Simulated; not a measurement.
# Os2Br4Rb2, PBE: a self-consistent calculation at fixed positions

Program: an electronic-structure code (development build), plane waves with its own PAW datasets. The cell is a known structure type with other elements put in, at an estimated volume. It was generated, and needn't be a real material.

## Input

Lengths are in Å, energies in eV and positions fractional. Keys for the starting density, mixing and convergence are left out.

```yaml
crystal:
  lattice:
    - [0.0, 4.366722, 0.0]
    - [7.564715, -2.183361, 0.0]
    - [0.0, 0.0, -7.658774]
  atoms:
    - { symbol: Os, position: [0.1029, 0.2058, 0.25] }
    - { symbol: Os, position: [0.8971, 0.7942, 0.75] }
    - { symbol: Br, position: [0.0, 0.0, 0.0] }
    - { symbol: Br, position: [0.0, 0.0, 0.5] }
    - { symbol: Br, position: [0.3038, 0.6076, 0.75] }
    - { symbol: Br, position: [0.6962, 0.3924, 0.25] }
    - { symbol: Rb, position: [0.6271, 0.2542, 0.75] }
    - { symbol: Rb, position: [0.3729, 0.7458, 0.25] }
kpoints:
  mp_grid: { grid: [4, 3, 3], shift: [0.5, 0.5, 0.5] }
magnetization:
  spin_polarized: false
scf:
  occupations: { method: fermi_dirac }
  lower_state_search: "off"
hamiltonian:
  pseudopotentials: { kind: paw }
  xc: pbe
basis:
  ecutwfc: 420
```

## Result

- Free energy: -40434.6467 eV per cell, -5054.3308 eV per atom (its zero depends on the PAW datasets)
- Energy extrapolated to zero smearing: -40434.5230 eV per cell
- Valence electrons: 78
- k-points at the start of the run: 12
- Spin: not polarised

Electrons near each atom are the smooth valence density's integral over a sphere (radii in Å: Os 1.40, Br 1.40, Rb 1.40). The spheres may overlap, only waves up to 11 Å⁻¹ are summed, and the values aren't ionic charges.

| Atom | Electrons |
|---|---|
| Os 1 | 14.70 |
| Os 2 | 14.70 |
| Br 3 | 6.29 |
| Br 4 | 6.29 |
| Br 5 | 6.11 |
| Br 6 | 6.11 |
| Rb 7 | 7.45 |
| Rb 8 | 7.45 |

Long-wave Fourier components of the smooth valence density, as its integral over the cell times exp(-iG·r), in electrons:

| h k l | d, Å | Re | Im |
|---|---|---|---|
| 0 1 0 | 7.565 | 10.2 | 0.00 |
| 0 1 1 | 5.382 | -18.8 | 0.00 |
| 0 1 -1 | 5.382 | 18.8 | 0.00 |
| 1 0 0 | 4.196 | 16.8 | 0.00 |
| 1 -1 0 | 4.196 | 16.8 | 0.00 |
| 0 0 2 | 3.829 | -32.9 | 0.00 |
| 0 2 0 | 3.782 | -19.6 | 0.00 |
| 1 0 1 | 3.680 | -13.3 | 0.00 |
| 1 0 -1 | 3.680 | 13.3 | 0.00 |
| 1 -1 1 | 3.680 | 13.3 | 0.00 |
| 1 -1 -1 | 3.680 | -13.3 | 0.00 |
| 0 1 2 | 3.417 | 7.05 | 0.00 |
| 0 1 -2 | 3.417 | 7.05 | 0.00 |
| 0 2 1 | 3.391 | -4.44 | 0.00 |

This state isn't known to be the ground state.
